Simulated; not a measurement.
# Bi4Cl4S4, r2SCAN: a self-consistent calculation at fixed positions

Program: an electronic-structure code (development build), plane waves with its own PAW datasets. The cell is disordered. It was generated, and needn't be a real material.

## Input

Lengths are in Å, energies in eV and positions fractional. Keys for the starting density, mixing and convergence are left out.

```yaml
crystal:
  lattice:
    - [6.428332, -1.108195, -0.30078]
    - [-1.835105, 6.695008, -1.053166]
    - [1.061096, 0.22217, 7.517862]
  atoms:
    - { symbol: Bi, position: [0.482869, 0.118356, 0.727666] }
    - { symbol: Bi, position: [0.985597, 0.111106, 0.650619] }
    - { symbol: Bi, position: [0.041454, 0.394259, 0.054991] }
    - { symbol: Bi, position: [0.487536, 0.3126, 0.165467] }
    - { symbol: Cl, position: [0.579318, 0.579459, 0.86192] }
    - { symbol: Cl, position: [0.262672, 0.652192, 0.524803] }
    - { symbol: Cl, position: [0.679905, 0.665502, 0.494084] }
    - { symbol: Cl, position: [0.227669, 0.943665, 0.358004] }
    - { symbol: S, position: [0.859368, 0.745064, 0.154513] }
    - { symbol: S, position: [0.036574, 0.758048, 0.814006] }
    - { symbol: S, position: [0.839848, 0.36004, 0.433259] }
    - { symbol: S, position: [0.395778, 0.846686, 0.031216] }
kpoints:
  mp_grid: { grid: [3, 3, 3], shift: [0.0, 0.5, 0.0] }
magnetization:
  spin_polarized: false
scf:
  occupations: { method: fermi_dirac }
  lower_state_search: "off"
hamiltonian:
  pseudopotentials: { kind: paw }
  xc: r2scan
basis:
  ecutwfc: 500
```

## Result

- Free energy: -57597.4007 eV per cell, -4799.7834 eV per atom (its zero depends on the PAW datasets)
- Energy extrapolated to zero smearing: -57597.2491 eV per cell
- Valence electrons: 112
- k-points at the start of the run: 14
- Spin: not polarised

Electrons near each atom are the smooth valence density's integral over a sphere (radii in Å: Bi 1.40, Cl 1.28, S 1.32). The spheres may overlap, only waves up to 11 Å⁻¹ are summed, and the values aren't ionic charges.

| Atom | Electrons |
|---|---|
| Bi 1 | 12.58 |
| Bi 2 | 12.59 |
| Bi 3 | 12.58 |
| Bi 4 | 12.57 |
| Cl 5 | 6.14 |
| Cl 6 | 6.13 |
| Cl 7 | 6.12 |
| Cl 8 | 6.15 |
| S 9 | 4.94 |
| S 10 | 4.94 |
| S 11 | 5.02 |
| S 12 | 4.99 |

Long-wave Fourier components of the smooth valence density, as its integral over the cell times exp(-iG·r), in electrons:

| h k l | d, Å | Re | Im |
|---|---|---|---|
| 0 0 1 | 7.499 | 2.49 | 5.86 |
| 0 1 0 | 6.340 | -2.23 | -10.7 |
| 1 0 0 | 5.948 | -1.18 | -4.05 |
| 1 -1 0 | 5.620 | -1.91 | -10.9 |
| 0 1 -1 | 5.196 | -12.5 | -19.8 |
| 1 -1 1 | 4.838 | -9.72 | -0.91 |
| 1 0 1 | 4.717 | -5.23 | -1.43 |
| 1 0 -1 | 4.605 | -1.73 | -3.60 |
| 0 1 1 | 4.551 | -11.7 | 10.2 |
| 1 -1 -1 | 4.219 | 3.38 | -1.45 |
| 0 0 2 | 3.749 | -0.54 | -17.8 |
| 1 1 0 | 3.660 | -0.32 | -4.82 |
| 0 1 -2 | 3.435 | 0.29 | 12.9 |
| 1 -2 0 | 3.434 | -1.44 | -10.9 |

This state isn't known to be the ground state.
